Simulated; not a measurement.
# I4RuHg, PBE: a self-consistent calculation at fixed positions

Program: an electronic-structure code (development build), plane waves with its own PAW datasets. The cell is a known structure type with other elements put in, then strained and with its atoms displaced. It was generated, and needn't be a real material.

## Input

Lengths are in Å, energies in eV and positions fractional. Keys for the starting density, mixing and convergence are left out.

```yaml
crystal:
  lattice:
    - [-0.019443, 6.28949, -0.001674]
    - [6.235546, -0.019443, -0.020873]
    - [3.12765, 3.136595, -5.892195]
  atoms:
    - { symbol: I, position: [0.620656, 0.622304, 0.231679] }
    - { symbol: I, position: [0.350839, 0.908754, 0.781019] }
    - { symbol: I, position: [0.12859, 0.11485, 0.243724] }
    - { symbol: I, position: [0.876802, 0.368469, 0.74553] }
    - { symbol: Ru, position: [0.751744, 0.222707, 0.479697] }
    - { symbol: Hg, position: [0.491021, 0.454753, 0.012665] }
kpoints:
  mp_grid: { grid: [3, 4, 3], shift: [0.5, 0.5, 0.5] }
magnetization:
  spin_polarized: false
scf:
  occupations: { method: fermi_dirac }
  lower_state_search: "off"
hamiltonian:
  pseudopotentials: { kind: paw }
  xc: pbe
basis:
  ecutwfc: 420
```

## Result

- Free energy: -49741.7221 eV per cell, -8290.2870 eV per atom (its zero depends on the PAW datasets)
- Energy extrapolated to zero smearing: -49741.5630 eV per cell
- Valence electrons: 104
- k-points at the start of the run: 18
- Spin: not polarised

Electrons near each atom are the smooth valence density's integral over a sphere (radii in Å: I 1.40, Ru 1.40, Hg 1.40). The spheres may overlap, only waves up to 11 Å⁻¹ are summed, and the values aren't ionic charges.

| Atom | Electrons |
|---|---|
| I 1 | 15.10 |
| I 2 | 15.09 |
| I 3 | 15.21 |
| I 4 | 15.08 |
| Ru 5 | 14.91 |
| Hg 6 | 18.80 |

Long-wave Fourier components of the smooth valence density, as its integral over the cell times exp(-iG·r), in electrons:

| h k l | d, Å | Re | Im |
|---|---|---|---|
| 0 0 1 | 5.881 | 8.24 | -3.26 |
| 1 0 1 | 5.548 | -17.5 | -12.5 |
| 1 0 0 | 5.545 | -15.7 | 10.6 |
| 0 1 1 | 5.524 | -15.5 | 13.6 |
| 0 1 0 | 5.494 | -11.3 | -20.4 |
| 1 -1 0 | 4.442 | 3.92 | -6.27 |
| 1 1 1 | 4.414 | 3.05 | -5.11 |
| 1 -1 -1 | 3.552 | 21.9 | 38.6 |
| 1 1 2 | 3.539 | 23.4 | 51.1 |
| 1 -1 1 | 3.537 | 26.9 | -50.4 |
| 1 1 0 | 3.522 | 24.6 | -39.2 |
| 0 1 2 | 3.329 | -12.1 | -3.77 |
| 1 0 2 | 3.328 | -12.6 | 10.9 |
| 1 0 -1 | 3.326 | -17.4 | -15.3 |

This state isn't known to be the ground state.
